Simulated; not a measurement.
# Mg15O16, PBE: a self-consistent calculation at fixed positions

Program: an electronic-structure code (development build), plane waves with its own PAW datasets. The cell is a crystal's, with a point defect. It was generated, and needn't be a real material. It carries a charge of -1 e.

## Input

Lengths are in Å, energies in eV and positions fractional. Keys for the starting density, mixing and convergence are left out.

```yaml
crystal:
  lattice:
    - [-4.22591654, 4.22591654, 4.22591654]
    - [4.22591654, -4.22591654, 4.22591654]
    - [4.22591654, 4.22591654, -4.22591654]
  atoms:
    - { symbol: Mg, position: [0.0, 0.25, 0.75] }
    - { symbol: Mg, position: [0.0, 0.5, 0.5] }
    - { symbol: Mg, position: [0.0, 0.75, 0.25] }
    - { symbol: Mg, position: [0.25, 0.0, 0.75] }
    - { symbol: Mg, position: [0.25, 0.25, 0.5] }
    - { symbol: Mg, position: [0.25, 0.5, 0.25] }
    - { symbol: Mg, position: [0.25, 0.75, 0.0] }
    - { symbol: Mg, position: [0.5, 0.0, 0.5] }
    - { symbol: Mg, position: [0.5, 0.25, 0.25] }
    - { symbol: Mg, position: [0.5, 0.5, 0.0] }
    - { symbol: Mg, position: [0.5, 0.75, 0.75] }
    - { symbol: Mg, position: [0.75, 0.0, 0.25] }
    - { symbol: Mg, position: [0.75, 0.25, 0.0] }
    - { symbol: Mg, position: [0.75, 0.5, 0.75] }
    - { symbol: Mg, position: [0.75, 0.75, 0.5] }
    - { symbol: O, position: [0.5, 0.5, 0.5] }
    - { symbol: O, position: [0.5, 0.75, 0.25] }
    - { symbol: O, position: [0.5, 0.0, 0.0] }
    - { symbol: O, position: [0.5, 0.25, 0.75] }
    - { symbol: O, position: [0.75, 0.5, 0.25] }
    - { symbol: O, position: [0.736428608, 0.736428608, 0.0], spin: 0.1667 }
    - { symbol: O, position: [0.736428608, 0.0, 0.736428608], spin: 0.1667 }
    - { symbol: O, position: [0.75, 0.25, 0.5] }
    - { symbol: O, position: [0.0, 0.5, 0.0] }
    - { symbol: O, position: [0.0, 0.736428608, 0.736428608], spin: 0.1667 }
    - { symbol: O, position: [0.0, 0.0, 0.5] }
    - { symbol: O, position: [0.0, 0.263571392, 0.263571392], spin: 0.1667 }
    - { symbol: O, position: [0.25, 0.5, 0.75] }
    - { symbol: O, position: [0.25, 0.75, 0.5] }
    - { symbol: O, position: [0.263571392, 0.0, 0.263571392], spin: 0.1667 }
    - { symbol: O, position: [0.263571392, 0.263571392, 0.0], spin: 0.1667 }
kpoints:
  mp_grid: { grid: [3, 3, 3], shift: [0.5, 0.5, 0.5] }
magnetization:
  spin_polarized: true
scf:
  occupations: { method: fermi_dirac, width: 0.0517 }
hamiltonian:
  pseudopotentials: { kind: paw }
  xc: pbe
basis:
  ecutwfc: 420
total_charge: -1
```

## Result

- Free energy: -37966.6449 eV per cell, -1224.7305 eV per atom (its zero depends on the PAW datasets)
- Energy extrapolated to zero smearing: -37966.5900 eV per cell
- Valence electrons: 247
- k-points at the start of the run: 4
- Spin: collinear

Electrons near each atom are the smooth valence density's integral over a sphere (radii in Å: Mg 1.40, O 0.95). The spheres may overlap, only waves up to 11 Å⁻¹ are summed, and the values aren't ionic charges. The spin moments are the program's own, from other spheres that don't overlap.

| Atom | Electrons | Spin moment, μB |
|---|---|---|
| Mg 1 | 9.68 | 0.00 |
| Mg 2 | 9.96 | 0.00 |
| Mg 3 | 9.68 | 0.00 |
| Mg 4 | 9.68 | 0.00 |
| Mg 5 | 9.68 | 0.00 |
| Mg 6 | 9.68 | 0.00 |
| Mg 7 | 9.68 | 0.00 |
| Mg 8 | 9.96 | 0.00 |
| Mg 9 | 9.68 | 0.00 |
| Mg 10 | 9.96 | 0.00 |
| Mg 11 | 9.68 | 0.00 |
| Mg 12 | 9.68 | 0.00 |
| Mg 13 | 9.68 | 0.00 |
| Mg 14 | 9.68 | 0.00 |
| Mg 15 | 9.68 | 0.00 |
| O 16 | 5.79 | 0.01 |
| O 17 | 5.79 | 0.03 |
| O 18 | 5.79 | 0.01 |
| O 19 | 5.79 | 0.03 |
| O 20 | 5.79 | 0.03 |
| O 21 | 5.74 | 0.09 |
| O 22 | 5.74 | 0.09 |
| O 23 | 5.79 | 0.03 |
| O 24 | 5.79 | 0.01 |
| O 25 | 5.74 | 0.09 |
| O 26 | 5.79 | 0.01 |
| O 27 | 5.74 | 0.09 |
| O 28 | 5.79 | 0.03 |
| O 29 | 5.79 | 0.03 |
| O 30 | 5.74 | 0.09 |
| O 31 | 5.74 | 0.09 |

Long-wave Fourier components of the smooth valence density, as the integral over the cell of the density times exp(-iG·r), in electrons:

| h k l | d, Å | Re | Im |
|---|---|---|---|
| 0 0 1 | 5.976 | -10.7 | 0.00 |
| 0 1 0 | 5.976 | -10.7 | 0.00 |
| 0 1 -1 | 5.976 | -10.7 | 0.00 |
| 1 0 0 | 5.976 | -10.7 | 0.00 |
| 1 0 -1 | 5.976 | -10.7 | 0.00 |
| 1 -1 0 | 5.976 | -10.7 | 0.00 |
| 1 1 -1 | 4.226 | -7.74 | 0.00 |
| 1 -1 1 | 4.226 | -7.74 | 0.00 |
| 1 -1 -1 | 4.226 | -7.74 | 0.00 |
| 0 1 1 | 3.450 | -9.07 | 0.00 |
| 0 1 -2 | 3.450 | -9.07 | 0.00 |
| 0 2 -1 | 3.450 | -9.07 | 0.00 |
| 1 0 1 | 3.450 | -9.07 | 0.00 |
| 1 0 -2 | 3.450 | -9.07 | 0.00 |

This state isn't known to be the ground state.
